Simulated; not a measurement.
# As6PtK2, r2SCAN: a self-consistent calculation at fixed positions

Program: an electronic-structure code (development build), plane waves with its own PAW datasets. The cell is a known structure type with other elements put in, at an estimated volume. It was generated, and needn't be a real material.

## Input

Lengths are in Å, energies in eV and positions fractional. Keys for the starting density, mixing and convergence are left out.

```yaml
crystal:
  lattice:
    - [6.423243, 0.0, 0.0]
    - [-3.211621, 5.562695, 0.0]
    - [0.0, 0.0, 5.174279]
  atoms:
    - { symbol: As, position: [0.15, 0.85, 0.25] }
    - { symbol: As, position: [0.15, 0.3, 0.25] }
    - { symbol: As, position: [0.7, 0.85, 0.25] }
    - { symbol: As, position: [0.85, 0.15, 0.75] }
    - { symbol: As, position: [0.3, 0.15, 0.75] }
    - { symbol: As, position: [0.85, 0.7, 0.75] }
    - { symbol: Pt, position: [0.0, 0.0, 0.0] }
    - { symbol: K, position: [0.3333, 0.6667, 0.74] }
    - { symbol: K, position: [0.6667, 0.3333, 0.26] }
kpoints:
  mp_grid: { grid: [3, 3, 4], shift: [0.0, 0.0, 0.5] }
magnetization:
  spin_polarized: false
scf:
  occupations: { method: fermi_dirac }
  lower_state_search: "off"
hamiltonian:
  pseudopotentials: { kind: paw }
  xc: r2scan
basis:
  ecutwfc: 500
```

## Result

- Free energy: -44800.4601 eV per cell, -4977.8289 eV per atom (its zero depends on the PAW datasets)
- Energy extrapolated to zero smearing: -44800.3813 eV per cell
- Valence electrons: 126
- k-points at the start of the run: 12
- Spin: not polarised

Electrons near each atom are the smooth valence density's integral over a sphere (radii in Å: As 1.40, Pt 1.40, K 1.40). The spheres may overlap, only waves up to 11 Å⁻¹ are summed, and the values aren't ionic charges.

| Atom | Electrons |
|---|---|
| As 1 | 14.45 |
| As 2 | 14.45 |
| As 3 | 14.45 |
| As 4 | 14.45 |
| As 5 | 14.45 |
| As 6 | 14.45 |
| Pt 7 | 19.15 |
| K 8 | 7.95 |
| K 9 | 7.95 |

Long-wave Fourier components of the smooth valence density, as its integral over the cell times exp(-iG·r), in electrons:

| h k l | d, Å | Re | Im |
|---|---|---|---|
| 1 0 0 | 5.563 | 30.6 | 0.00 |
| 0 1 0 | 5.563 | 30.6 | 0.00 |
| 1 -1 0 | 5.563 | 30.6 | 0.00 |
| 0 0 1 | 5.174 | 13.9 | 0.00 |
| 1 0 1 | 3.789 | 8.34 | 0.00 |
| 1 0 -1 | 3.789 | 18.2 | 0.00 |
| 0 1 1 | 3.789 | 18.2 | 0.00 |
| 0 1 -1 | 3.789 | 8.34 | 0.00 |
| 1 -1 1 | 3.789 | 18.2 | 0.00 |
| 1 -1 -1 | 3.789 | 8.34 | 0.00 |
| 1 1 0 | 3.212 | 3.13 | 0.00 |
| 2 -1 0 | 3.212 | 3.13 | 0.00 |
| 1 -2 0 | 3.212 | 3.13 | 0.00 |
| 2 0 0 | 2.781 | -21.7 | 0.00 |

This state isn't known to be the ground state.
